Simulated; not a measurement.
# Ga4Ir4Ho4, a composed functional: a self-consistent calculation at fixed positions

Program: an electronic-structure code (development build), plane waves with its own PAW datasets. The cell is disordered. It was generated, and needn't be a real material.

## Input

Lengths are in Å, energies in eV and positions fractional. Keys for the starting density, mixing and convergence are left out.

```yaml
crystal:
  lattice:
    - [5.301731, 0.399727, 0.582591]
    - [-0.169785, 6.061878, 0.842433]
    - [-0.55153, -0.175587, 6.941856]
  atoms:
    - { symbol: Ga, position: [0.555553, 0.324904, 0.276655] }
    - { symbol: Ga, position: [0.799233, 0.60572, 0.531146] }
    - { symbol: Ga, position: [0.544731, 0.03584, 0.583636] }
    - { symbol: Ga, position: [0.763332, 0.924908, 0.31957] }
    - { symbol: Ir, position: [0.257708, 0.36529, 0.530605] }
    - { symbol: Ir, position: [0.703972, 0.656244, 0.101983] }
    - { symbol: Ir, position: [0.209584, 0.87319, 0.43535] }
    - { symbol: Ir, position: [0.162523, 0.709651, 0.129816] }
    - { symbol: Ho, position: [0.408029, 0.650919, 0.779848] }
    - { symbol: Ho, position: [0.010707, 0.042299, 0.764832] }
    - { symbol: Ho, position: [0.043366, 0.265456, 0.191426] }
    - { symbol: Ho, position: [0.503932, 0.136329, 0.951469] }
kpoints:
  mp_grid: { grid: [4, 3, 3], shift: [0.0, 0.5, 0.5] }
magnetization:
  spin_polarized: false
scf:
  occupations: { method: fermi_dirac, width: 0.026 }
  lower_state_search: standard
hamiltonian:
  pseudopotentials: { kind: paw }
  xc: { exchange: r2scan, correlation: pbesol }
basis:
  ecutwfc: 500
```

## Result

- Free energy: -108385.1918 eV per cell, -9032.0993 eV per atom (its zero depends on the PAW datasets)
- Energy extrapolated to zero smearing: -108385.1137 eV per cell
- Valence electrons: 204
- k-points at the start of the run: 19
- Spin: not polarised

Electrons near each atom are the smooth valence density's integral over a sphere (radii in Å: Ga 1.40, Ir 1.40, Ho 1.40). The spheres may overlap, only waves up to 11 Å⁻¹ are summed, and the values aren't ionic charges.

| Atom | Electrons |
|---|---|
| Ga 1 | 12.66 |
| Ga 2 | 12.07 |
| Ga 3 | 12.76 |
| Ga 4 | 12.70 |
| Ir 5 | 16.15 |
| Ir 6 | 16.17 |
| Ir 7 | 16.21 |
| Ir 8 | 16.10 |
| Ho 9 | 19.22 |
| Ho 10 | 19.10 |
| Ho 11 | 19.19 |
| Ho 12 | 19.15 |

Long-wave Fourier components of the smooth valence density, as its integral over the cell times exp(-iG·r), in electrons:

| h k l | d, Å | Re | Im |
|---|---|---|---|
| 0 0 1 | 6.919 | -5.31 | -12.2 |
| 0 1 0 | 6.072 | 13.2 | 3.59 |
| 1 0 0 | 5.337 | -8.79 | -12.7 |
| 0 1 1 | 4.843 | -7.04 | 11.0 |
| 0 1 -1 | 4.328 | 1.84 | -14.5 |
| 1 0 1 | 4.270 | 7.67 | -10.4 |
| 1 0 -1 | 4.183 | -17.0 | 22.3 |
| 1 1 0 | 4.131 | 2.61 | 4.17 |
| 1 -1 0 | 3.897 | 11.5 | 2.14 |
| 1 1 1 | 3.702 | 11.6 | 10.3 |
| 1 -1 -1 | 3.481 | 4.09 | -3.56 |
| 0 0 2 | 3.459 | -7.94 | -13.2 |
| 1 1 -1 | 3.409 | 2.85 | -16.1 |
| 1 -1 1 | 3.316 | -16.7 | 6.17 |

This state isn't known to be the ground state.
